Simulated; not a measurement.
# TiSb2, r2SCAN: a self-consistent calculation at fixed positions

Program: an electronic-structure code (development build), plane waves with its own PAW datasets. The cell is a known structure type with other elements put in, then strained and with its atoms displaced. It was generated, and needn't be a real material.

## Input

Lengths are in Å, energies in eV and positions fractional. Keys for the starting density, mixing and convergence are left out.

```yaml
crystal:
  lattice:
    - [0.141272, 2.986459, 3.16221]
    - [3.386756, 0.004582, 3.2989]
    - [3.519635, 3.256028, -0.128297]
  atoms:
    - { symbol: Ti, position: [0.993706, 0.029791, 0.991256] }
    - { symbol: Sb, position: [0.241725, 0.25216, 0.221796] }
    - { symbol: Sb, position: [0.718474, 0.752855, 0.752715] }
kpoints:
  mp_grid: { grid: [5, 5, 5], shift: [0.5, 0.0, 0.5] }
magnetization:
  spin_polarized: false
scf:
  occupations: { method: fermi_dirac, width: 0.0167 }
  lower_state_search: "off"
hamiltonian:
  pseudopotentials: { kind: paw }
  xc: r2scan
basis:
  ecutwfc: 500
```

## Result

- Free energy: -15502.2623 eV per cell, -5167.4208 eV per atom (its zero depends on the PAW datasets)
- Energy extrapolated to zero smearing: -15502.2608 eV per cell
- Valence electrons: 42
- k-points at the start of the run: 63
- Spin: not polarised

Electrons near each atom are the smooth valence density's integral over a sphere (radii in Å: Ti 1.40, Sb 1.40). The spheres may overlap, only waves up to 11 Å⁻¹ are summed, and the values aren't ionic charges.

| Atom | Electrons |
|---|---|
| Ti 1 | 11.05 |
| Sb 2 | 13.28 |
| Sb 3 | 13.28 |

Long-wave Fourier components of the smooth valence density, as its integral over the cell times exp(-iG·r), in electrons:

| h k l | d, Å | Re | Im |
|---|---|---|---|
| 0 0 1 | 3.973 | 10.9 | 0.65 |
| 0 1 0 | 3.761 | 8.43 | -1.61 |
| 1 1 1 | 3.760 | 7.96 | -0.93 |
| 1 0 0 | 3.546 | 6.78 | 0.13 |
| 0 1 1 | 3.373 | -11.5 | -2.33 |
| 1 1 0 | 3.286 | -11.2 | -3.27 |
| 1 0 1 | 3.103 | -10.5 | -3.04 |
| 1 1 2 | 2.386 | 19.7 | 3.57 |
| 1 2 1 | 2.363 | 19.5 | 0.81 |
| 0 1 -1 | 2.356 | 19.8 | -2.76 |
| 1 0 -1 | 2.345 | 19.6 | 0.53 |
| 1 -1 0 | 2.193 | 18.0 | 3.02 |
| 2 1 1 | 2.168 | 17.4 | 3.66 |
| 0 1 2 | 2.077 | 2.59 | -0.78 |

This state isn't known to be the ground state.
